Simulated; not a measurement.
# Ni4La4CoCN2, PBE: a self-consistent calculation at fixed positions

Program: an electronic-structure code (development build), plane waves with its own PAW datasets. The cell is a stack of two films. It was generated, and needn't be a real material.

## Input

Lengths are in Å, energies in eV and positions fractional. Keys for the starting density, mixing and convergence are left out.

```yaml
crystal:
  lattice:
    - [5.248511, 0.031627, -0.021608]
    - [-0.021499, -3.518031, -0.033752]
    - [-0.061338, 0.140947, 14.724995]
  atoms:
    - { symbol: Ni, position: [0.738002, 0.781573, 0.095028] }
    - { symbol: Ni, position: [0.240861, 0.752554, 0.304724] }
    - { symbol: Ni, position: [0.736953, 0.770013, 0.501275] }
    - { symbol: Ni, position: [0.230263, 0.772442, 0.703109] }
    - { symbol: La, position: [0.227336, 0.247058, 0.09736] }
    - { symbol: La, position: [0.729643, 0.277288, 0.299027] }
    - { symbol: La, position: [0.228554, 0.272194, 0.501491] }
    - { symbol: La, position: [0.728971, 0.260512, 0.695592] }
    - { symbol: Co, position: [0.201043, 0.043417, 0.904157] }
    - { symbol: C, position: [0.686091, 0.539582, 0.913364] }
    - { symbol: "N", position: [0.451419, 0.507872, 0.93551] }
    - { symbol: "N", position: [0.912943, 0.542373, 0.864765] }
kpoints:
  mp_grid: { grid: [4, 5, 2], shift: [0.5, 0.0, 0.0] }
magnetization:
  spin_polarized: false
scf:
  occupations: { method: fermi_dirac }
  lower_state_search: "off"
hamiltonian:
  pseudopotentials: { kind: paw }
  xc: pbe
basis:
  ecutwfc: 420
```

## Result

- Free energy: -54500.8549 eV per cell, -4541.7379 eV per atom (its zero depends on the PAW datasets)
- Energy extrapolated to zero smearing: -54500.6783 eV per cell
- Valence electrons: 147
- k-points at the start of the run: 20
- Spin: not polarised

Electrons near each atom are the smooth valence density's integral over a sphere (radii in Å: Ni 1.38, La 1.40, Co 1.39, C 1.06, N 1.02). The spheres may overlap, only waves up to 11 Å⁻¹ are summed, and the values aren't ionic charges.

| Atom | Electrons |
|---|---|
| Ni 1 | 17.19 |
| Ni 2 | 17.23 |
| Ni 3 | 17.25 |
| Ni 4 | 17.18 |
| La 5 | 8.20 |
| La 6 | 8.17 |
| La 7 | 8.17 |
| La 8 | 8.17 |
| Co 9 | 16.15 |
| C 10 | 4.56 |
| N 11 | 5.13 |
| N 12 | 4.89 |

Long-wave Fourier components of the smooth valence density, as its integral over the cell times exp(-iG·r), in electrons:

| h k l | d, Å | Re | Im |
|---|---|---|---|
| 0 0 1 | 14.723 | 2.10 | 1.54 |
| 0 0 2 | 7.361 | 3.74 | 2.21 |
| 1 0 0 | 5.248 | 3.49 | -10.6 |
| 1 0 -1 | 4.957 | -9.35 | -9.23 |
| 1 0 1 | 4.930 | 11.9 | -0.74 |
| 0 0 3 | 4.907 | 3.67 | 0.90 |
| 1 0 -2 | 4.290 | -23.2 | 19.3 |
| 1 0 2 | 4.256 | 16.0 | 26.5 |
| 0 0 4 | 3.681 | 0.86 | -0.56 |
| 1 0 -3 | 3.600 | -20.5 | -27.1 |
| 1 0 3 | 3.570 | 14.0 | -25.1 |
| 0 1 0 | 3.517 | 8.43 | 36.0 |
| 0 1 -1 | 3.436 | -2.16 | -12.0 |
| 0 1 1 | 3.406 | 9.84 | -7.05 |

This state isn't known to be the ground state.
